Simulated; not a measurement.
# Y2As2Cd2O2, Hartree-Fock: a self-consistent calculation at fixed positions

Program: an electronic-structure code (development build), plane waves with its own PAW datasets. The cell is a known structure type with other elements put in, then strained and with its atoms displaced. It was generated, and needn't be a real material.

## Input

Lengths are in Å, energies in eV and positions fractional. Keys for the starting density, mixing and convergence are left out.

```yaml
crystal:
  lattice:
    - [4.06277, 0.026122, -0.022721]
    - [0.026122, 4.138825, 0.037255]
    - [-0.049726, 0.081535, 9.057097]
  atoms:
    - { symbol: "Y", position: [0.237464, 0.210198, 0.130841] }
    - { symbol: "Y", position: [0.759705, 0.754047, 0.867488] }
    - { symbol: As, position: [0.264012, 0.242778, 0.693748] }
    - { symbol: As, position: [0.763688, 0.749166, 0.291051] }
    - { symbol: Cd, position: [0.759036, 0.262742, 0.500112] }
    - { symbol: Cd, position: [0.245121, 0.758777, 0.498115] }
    - { symbol: O, position: [0.736347, 0.229309, 0.995382] }
    - { symbol: O, position: [0.256211, 0.750899, 0.994964] }
kpoints:
  mp_grid: { grid: [3, 3, 1], shift: [0, 0, 0] }
magnetization:
  spin_polarized: false
scf:
  occupations: { method: gaussian, width: 0.1822 }
hamiltonian:
  pseudopotentials: { kind: paw }
  xc: hf
basis:
  ecutwfc: 420
```

## Result

The hybrid ran on the mesh above. Its free energy and density were then corrected to a 5×4×2 mesh, by adding the change that a PBE run showed between the two meshes.

- Free energy: -34766.2727 eV per cell, -4345.7841 eV per atom (its zero depends on the PAW datasets)
- Valence electrons: 104
- k-points at the start of the run: 5
- Spin: not polarised

Electrons near each atom are the smooth valence density's integral over a sphere (radii in Å: Y 1.40, As 1.40, Cd 1.40, O 0.95). The spheres may overlap, only waves up to 11 Å⁻¹ are summed, and the values aren't ionic charges.

| Atom | Electrons |
|---|---|
| Y 1 | 8.57 |
| Y 2 | 8.59 |
| As 3 | 14.23 |
| As 4 | 14.19 |
| Cd 5 | 18.85 |
| Cd 6 | 18.85 |
| O 7 | 5.82 |
| O 8 | 5.83 |

Long-wave Fourier components of the smooth valence density, as its integral over the cell times exp(-iG·r), in electrons:

| h k l | d, Å | Re | Im |
|---|---|---|---|
| 0 0 1 | 9.056 | -21.3 | -0.20 |
| 0 0 2 | 4.528 | 22.5 | -0.90 |
| 0 1 0 | 4.138 | 2.74 | 0.29 |
| 1 0 0 | 4.062 | 1.64 | -0.03 |
| 0 1 1 | 3.790 | 15.2 | 0.66 |
| 0 1 -1 | 3.738 | -10.9 | 1.63 |
| 1 0 -1 | 3.722 | -13.7 | 3.03 |
| 1 0 1 | 3.691 | 11.1 | -1.02 |
| 0 1 2 | 3.083 | -22.8 | -2.66 |
| 1 0 -2 | 3.041 | 22.2 | -2.16 |
| 0 1 -2 | 3.027 | 22.2 | 0.23 |
| 0 0 3 | 3.018 | -9.84 | 2.64 |
| 1 0 2 | 3.007 | -21.1 | -0.35 |
| 1 1 0 | 2.918 | 6.14 | -1.32 |

This state isn't known to be the ground state.
